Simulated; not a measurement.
# NbF3K, PBE0: a self-consistent calculation at fixed positions

Program: an electronic-structure code (development build), plane waves with its own PAW datasets. The cell is a known structure type with other elements put in, then strained and with its atoms displaced. It was generated, and needn't be a real material.

## Input

Lengths are in Å, energies in eV and positions fractional. Keys for the starting density, mixing and convergence are left out.

```yaml
crystal:
  lattice:
    - [4.370814, -0.166049, -0.017641]
    - [-0.166049, 4.173028, 0.035819]
    - [-0.017641, 0.035819, 4.15683]
  atoms:
    - { symbol: Nb, position: [0.516336, 0.481655, 0.50789], spin: 1.0 }
    - { symbol: F, position: [0.512022, 0.522424, 0.987073] }
    - { symbol: F, position: [0.018141, 0.507635, 0.530998] }
    - { symbol: F, position: [0.514247, 0.983758, 0.47526] }
    - { symbol: K, position: [0.017588, 0.996537, 0.978196] }
kpoints:
  mp_grid: { grid: [4, 4, 4], shift: [0, 0, 0] }
magnetization:
  spin_polarized: true
scf:
  occupations: { method: fermi_dirac, width: 0.0324 }
hamiltonian:
  pseudopotentials: { kind: paw }
  xc: pbe0
basis:
  ecutwfc: 420
```

## Result

- Free energy: -8520.8647 eV per cell, -1704.1729 eV per atom (its zero depends on the PAW datasets)
- Energy extrapolated to zero smearing: -8520.8647 eV per cell
- Valence electrons: 43
- k-points at the start of the run: 36
- Spin: collinear
- Total spin moment of the cell: about 3.0 μB

Electrons near each atom are the smooth valence density's integral over a sphere (radii in Å: Nb 1.40, F 0.96, K 1.40). The spheres may overlap, only waves up to 11 Å⁻¹ are summed, and the values aren't ionic charges. The spin moments are the program's own, from other spheres that don't overlap.

| Atom | Electrons | Spin moment, μB |
|---|---|---|
| Nb 1 | 11.67 | 1.30 |
| F 2 | 6.82 | 0.08 |
| F 3 | 6.77 | 0.06 |
| F 4 | 6.81 | 0.08 |
| K 5 | 7.82 | 0.01 |

Long-wave Fourier components of the smooth valence density, as its integral over the cell times exp(-iG·r), in electrons:

| h k l | d, Å | Re | Im |
|---|---|---|---|
| 1 0 0 | 4.361 | -9.08 | 0.55 |
| 0 1 0 | 4.163 | -8.83 | 0.91 |
| 0 0 1 | 4.156 | -8.81 | 2.07 |
| 1 -1 0 | 3.135 | 6.73 | -0.46 |
| 1 0 -1 | 3.020 | 6.23 | -2.55 |
| 1 0 1 | 2.998 | 6.57 | 1.11 |
| 0 1 1 | 2.966 | 6.29 | -1.15 |
| 0 1 -1 | 2.917 | 6.11 | 2.84 |
| 1 1 0 | 2.901 | 6.00 | -0.69 |
| 1 -1 -1 | 2.525 | 13.0 | -1.29 |
| 1 -1 1 | 2.482 | 13.3 | 0.77 |
| 1 1 1 | 2.386 | 12.6 | -1.13 |
| 1 1 -1 | 2.371 | 12.6 | -3.10 |
| 2 0 0 | 2.180 | 20.6 | -4.10 |

This state isn't known to be the ground state.
